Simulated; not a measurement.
# La3Ni2N3B2, a composed functional: a self-consistent calculation at fixed positions

Program: an electronic-structure code (development build), plane waves with its own PAW datasets. The cell is strained, with displaced atoms. It was generated, and needn't be a real material.

## Input

Lengths are in Å, energies in eV and positions fractional. Keys for the starting density, mixing and convergence are left out.

```yaml
crystal:
  lattice:
    - [-0.011256, 3.734977, -0.014867]
    - [3.764223, -0.011256, -0.017243]
    - [1.924019, 1.902845, -10.494459]
  atoms:
    - { symbol: La, position: [0.36555, 0.373945, 0.258646] }
    - { symbol: La, position: [0.635723, 0.621112, 0.738564] }
    - { symbol: Ni, position: [0.253391, 0.760237, 0.496498] }
    - { symbol: Ni, position: [0.747791, 0.241864, 0.500318] }
    - { symbol: "N", position: [0.122835, 0.124186, 0.749476] }
    - { symbol: "N", position: [0.865688, 0.875367, 0.246749] }
    - { symbol: La, position: [0.006702, 0.002523, 0.999486] }
    - { symbol: "N", position: [0.499629, 0.496867, 0.997734] }
    - { symbol: B, position: [0.1907, 0.192203, 0.611485] }
    - { symbol: B, position: [0.816558, 0.807232, 0.384216] }
kpoints:
  mp_grid: { grid: [5, 5, 2], shift: [0.0, 0.0, 0.0] }
magnetization:
  spin_polarized: false
scf:
  occupations: { method: gaussian, width: 0.1846 }
  lower_state_search: "off"
hamiltonian:
  pseudopotentials: { kind: paw }
  xc: { exchange: { rpbe: 0.61, rpw86: 0.39 }, correlation: lyp }
basis:
  ecutwfc: 420
```

## Result

- Free energy: -32011.8552 eV per cell, -3201.1855 eV per atom (its zero depends on the PAW datasets)
- Energy extrapolated to zero smearing: -32011.8022 eV per cell
- Valence electrons: 90
- k-points at the start of the run: 26
- Spin: not polarised

Electrons near each atom are the smooth valence density's integral over a sphere (radii in Å: La 1.40, Ni 1.38, N 1.02, B 1.15). The spheres may overlap, only waves up to 11 Å⁻¹ are summed, and the values aren't ionic charges.

| Atom | Electrons |
|---|---|
| La 1 | 8.32 |
| La 2 | 8.32 |
| Ni 3 | 17.89 |
| Ni 4 | 17.89 |
| N 5 | 5.07 |
| N 6 | 5.08 |
| La 7 | 8.26 |
| N 8 | 4.75 |
| B 9 | 3.41 |
| B 10 | 3.42 |

Long-wave Fourier components of the smooth valence density, as its integral over the cell times exp(-iG·r), in electrons:

| h k l | d, Å | Re | Im |
|---|---|---|---|
| 0 0 1 | 10.478 | -25.6 | -0.32 |
| 0 0 2 | 5.239 | 21.5 | 0.38 |
| 0 1 1 | 3.711 | -0.21 | -0.30 |
| 0 1 0 | 3.699 | 2.25 | -0.29 |
| 1 0 1 | 3.682 | 0.74 | -0.05 |
| 1 0 0 | 3.672 | 0.54 | -0.04 |
| 0 0 3 | 3.493 | -16.6 | -0.54 |
| 0 1 2 | 3.326 | 1.45 | -0.18 |
| 1 0 2 | 3.304 | 0.41 | -0.50 |
| 0 1 -1 | 3.301 | -2.08 | 0.06 |
| 1 0 -1 | 3.283 | 0.97 | -0.29 |
| 0 1 3 | 2.813 | 1.21 | -0.16 |
| 1 0 3 | 2.799 | 1.57 | -0.51 |
| 0 1 -2 | 2.788 | 4.31 | -0.07 |

This state isn't known to be the ground state.
